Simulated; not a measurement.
# Te4Ag6Cd2, r2SCAN: a self-consistent calculation at fixed positions

Program: an electronic-structure code (development build), plane waves with its own PAW datasets. The cell is a known structure type with other elements put in, at an estimated volume. It was generated, and needn't be a real material.

## Input

Lengths are in Å, energies in eV and positions fractional. Keys for the starting density, mixing and convergence are left out.

```yaml
crystal:
  lattice:
    - [4.597267, 0.0, 0.0]
    - [0.0, 4.757172, 0.0]
    - [0.0, 0.0, 15.44082]
  atoms:
    - { symbol: Te, position: [0.0, 0.5, 0.127] }
    - { symbol: Te, position: [0.5, 0.5, 0.627] }
    - { symbol: Te, position: [0.0, 0.5, 0.873] }
    - { symbol: Te, position: [0.5, 0.5, 0.373] }
    - { symbol: Ag, position: [0.0, 0.0, 0.315] }
    - { symbol: Ag, position: [0.5, 0.0, 0.815] }
    - { symbol: Ag, position: [0.0, 0.0, 0.685] }
    - { symbol: Ag, position: [0.5, 0.0, 0.185] }
    - { symbol: Ag, position: [0.5, 0.5, 0.0] }
    - { symbol: Ag, position: [0.0, 0.5, 0.5] }
    - { symbol: Cd, position: [0.0, 0.0, 0.0] }
    - { symbol: Cd, position: [0.5, 0.0, 0.5] }
kpoints:
  mp_grid: { grid: [4, 4, 2], shift: [0.5, 0.0, 0.0] }
magnetization:
  spin_polarized: false
scf:
  occupations: { method: cold, width: 0.0277 }
  lower_state_search: "off"
hamiltonian:
  pseudopotentials: { kind: paw }
  xc: r2scan
basis:
  ecutwfc: 500
```

## Result

- Free energy: -90136.8079 eV per cell, -7511.4007 eV per atom (its zero depends on the PAW datasets)
- Energy extrapolated to zero smearing: -90136.8077 eV per cell
- Valence electrons: 218
- k-points at the start of the run: 12
- Spin: not polarised

Electrons near each atom are the smooth valence density's integral over a sphere (radii in Å: Te 1.40, Ag 1.40, Cd 1.40). The spheres may overlap, only waves up to 11 Å⁻¹ are summed, and the values aren't ionic charges.

| Atom | Electrons |
|---|---|
| Te 1 | 14.01 |
| Te 2 | 14.01 |
| Te 3 | 14.01 |
| Te 4 | 14.01 |
| Ag 5 | 17.80 |
| Ag 6 | 17.80 |
| Ag 7 | 17.80 |
| Ag 8 | 17.80 |
| Ag 9 | 17.91 |
| Ag 10 | 17.91 |
| Cd 11 | 18.57 |
| Cd 12 | 18.57 |

Long-wave Fourier components of the smooth valence density, as its integral over the cell times exp(-iG·r), in electrons:

| h k l | d, Å | Re | Im |
|---|---|---|---|
| 0 0 2 | 7.720 | 22.5 | 0.00 |
| 0 1 0 | 4.757 | 14.5 | 0.00 |
| 1 0 1 | 4.406 | 11.1 | 0.00 |
| 1 0 -1 | 4.406 | 11.1 | 0.00 |
| 0 1 2 | 4.050 | -38.4 | 0.00 |
| 0 1 -2 | 4.050 | -38.4 | 0.00 |
| 0 0 4 | 3.860 | 11.4 | 0.00 |
| 1 0 3 | 3.429 | 22.9 | 0.00 |
| 1 0 -3 | 3.429 | 22.9 | 0.00 |
| 1 1 1 | 3.233 | 5.82 | 0.00 |
| 1 1 -1 | 3.233 | 5.82 | 0.00 |
| 1 -1 1 | 3.233 | 5.82 | 0.00 |
| 1 -1 -1 | 3.233 | 5.82 | 0.00 |
| 0 1 4 | 2.998 | 35.7 | 0.00 |

This state isn't known to be the ground state.
